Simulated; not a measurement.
# Pb3Ru3As3, PBE: a self-consistent calculation at fixed positions

Program: an electronic-structure code (development build), plane waves with its own PAW datasets. The cell is a known structure type with other elements put in, then strained and with its atoms displaced. It was generated, and needn't be a real material.

## Input

Lengths are in Å, energies in eV and positions fractional. Keys for the starting density, mixing and convergence are left out.

```yaml
crystal:
  lattice:
    - [7.31011, -0.027207, -0.044376]
    - [-3.678617, 6.45796, -0.103861]
    - [-0.025426, -0.083395, 4.085461]
  atoms:
    - { symbol: Pb, position: [0.579868, 0.999969, 0.498292] }
    - { symbol: Pb, position: [0.41629, 0.420535, 0.507812] }
    - { symbol: Pb, position: [0.999562, 0.580856, 0.499581] }
    - { symbol: Ru, position: [0.256431, 0.997575, 0.989052] }
    - { symbol: Ru, position: [0.749361, 0.749134, 0.9887] }
    - { symbol: Ru, position: [0.001455, 0.259378, 0.995925] }
    - { symbol: As, position: [0.00063, 0.996628, 0.496027] }
    - { symbol: As, position: [0.330869, 0.664231, 0.991857] }
    - { symbol: As, position: [0.660285, 0.333009, 0.003381] }
kpoints:
  mp_grid: { grid: [3, 3, 5], shift: [0.0, 0.0, 0.5] }
magnetization:
  spin_polarized: false
scf:
  occupations: { method: fermi_dirac }
  lower_state_search: "off"
hamiltonian:
  pseudopotentials: { kind: paw }
  xc: pbe
basis:
  ecutwfc: 420
```

## Result

- Free energy: -67920.2357 eV per cell, -7546.6929 eV per atom (its zero depends on the PAW datasets)
- Energy extrapolated to zero smearing: -67920.0789 eV per cell
- Valence electrons: 135
- k-points at the start of the run: 23
- Spin: not polarised

Electrons near each atom are the smooth valence density's integral over a sphere (radii in Å: Pb 1.40, Ru 1.40, As 1.40). The spheres may overlap, only waves up to 11 Å⁻¹ are summed, and the values aren't ionic charges.

| Atom | Electrons |
|---|---|
| Pb 1 | 11.98 |
| Pb 2 | 11.99 |
| Pb 3 | 11.99 |
| Ru 4 | 14.83 |
| Ru 5 | 14.81 |
| Ru 6 | 14.80 |
| As 7 | 13.95 |
| As 8 | 14.03 |
| As 9 | 14.01 |

Long-wave Fourier components of the smooth valence density, as its integral over the cell times exp(-iG·r), in electrons:

| h k l | d, Å | Re | Im |
|---|---|---|---|
| 0 1 0 | 6.440 | 4.18 | 0.50 |
| 1 -1 0 | 6.378 | 4.22 | -0.38 |
| 1 0 0 | 6.336 | 4.45 | -0.77 |
| 0 0 1 | 4.083 | 19.0 | 2.40 |
| 1 -2 0 | 3.715 | 10.5 | -8.12 |
| 1 1 0 | 3.690 | 10.3 | -5.37 |
| 2 -1 0 | 3.655 | 11.3 | 7.74 |
| 0 1 -1 | 3.512 | -4.44 | -0.10 |
| 1 0 -1 | 3.481 | -6.30 | 0.27 |
| 1 -1 1 | 3.453 | -5.59 | 0.69 |
| 1 -1 -1 | 3.425 | -5.19 | -0.86 |
| 0 1 1 | 3.388 | -6.39 | -0.38 |
| 1 0 1 | 3.385 | -4.48 | -0.66 |
| 0 2 0 | 3.220 | 6.50 | 1.62 |

This state isn't known to be the ground state.
